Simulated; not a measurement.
# As2Fe2Li2, r2SCAN: a self-consistent calculation at fixed positions

Program: an electronic-structure code (development build), plane waves with its own PAW datasets. The cell is strained, with displaced atoms. It was generated, and needn't be a real material.

## Input

Lengths are in Å, energies in eV and positions fractional. Keys for the starting density, mixing and convergence are left out.

```yaml
crystal:
  lattice:
    - [3.818319, -0.017945, 0.047343]
    - [-0.017945, 3.710427, 0.006664]
    - [0.07935, 0.01117, 6.380626]
  atoms:
    - { symbol: As, position: [0.286488, 0.268289, 0.219912] }
    - { symbol: As, position: [0.745101, 0.80002, 0.77681] }
    - { symbol: Fe, position: [0.756251, 0.240467, 0.00908] }
    - { symbol: Fe, position: [0.236568, 0.772296, 0.005873] }
    - { symbol: Li, position: [0.262375, 0.221835, 0.663674] }
    - { symbol: Li, position: [0.781531, 0.744206, 0.334727] }
kpoints:
  mp_grid: { grid: [5, 5, 3], shift: [0.0, 0.0, 0.0] }
magnetization:
  spin_polarized: false
scf:
  occupations: { method: fermi_dirac }
  lower_state_search: "off"
hamiltonian:
  pseudopotentials: { kind: paw }
  xc: r2scan
basis:
  ecutwfc: 500
```

## Result

- Free energy: -19112.5950 eV per cell, -3185.4325 eV per atom (its zero depends on the PAW datasets)
- Energy extrapolated to zero smearing: -19112.5271 eV per cell
- Valence electrons: 68
- k-points at the start of the run: 38
- Spin: not polarised

Electrons near each atom are the smooth valence density's integral over a sphere (radii in Å: As 1.40, Fe 1.40, Li 1.40). The spheres may overlap, only waves up to 11 Å⁻¹ are summed, and the values aren't ionic charges.

| Atom | Electrons |
|---|---|
| As 1 | 14.54 |
| As 2 | 14.44 |
| Fe 3 | 16.21 |
| Fe 4 | 16.12 |
| Li 5 | 2.73 |
| Li 6 | 2.73 |

Long-wave Fourier components of the smooth valence density, as its integral over the cell times exp(-iG·r), in electrons:

| h k l | d, Å | Re | Im |
|---|---|---|---|
| 0 0 1 | 6.379 | 31.7 | -1.35 |
| 1 0 0 | 3.817 | -1.13 | 0.30 |
| 0 1 0 | 3.710 | 5.09 | -0.56 |
| 1 0 1 | 3.312 | -16.4 | 1.42 |
| 1 0 -1 | 3.240 | 17.9 | -1.61 |
| 0 1 1 | 3.212 | -14.5 | 4.28 |
| 0 1 -1 | 3.202 | 19.6 | -5.02 |
| 0 0 2 | 3.190 | 2.11 | -2.66 |
| 1 -1 0 | 2.674 | 0.32 | -0.08 |
| 1 1 0 | 2.648 | 0.24 | 5.48 |
| 1 -1 1 | 2.479 | -22.5 | -0.05 |
| 1 0 2 | 2.478 | -5.21 | 0.59 |
| 1 1 1 | 2.463 | 19.7 | -0.56 |
| 1 -1 -1 | 2.453 | -14.5 | -1.03 |

This state isn't known to be the ground state.
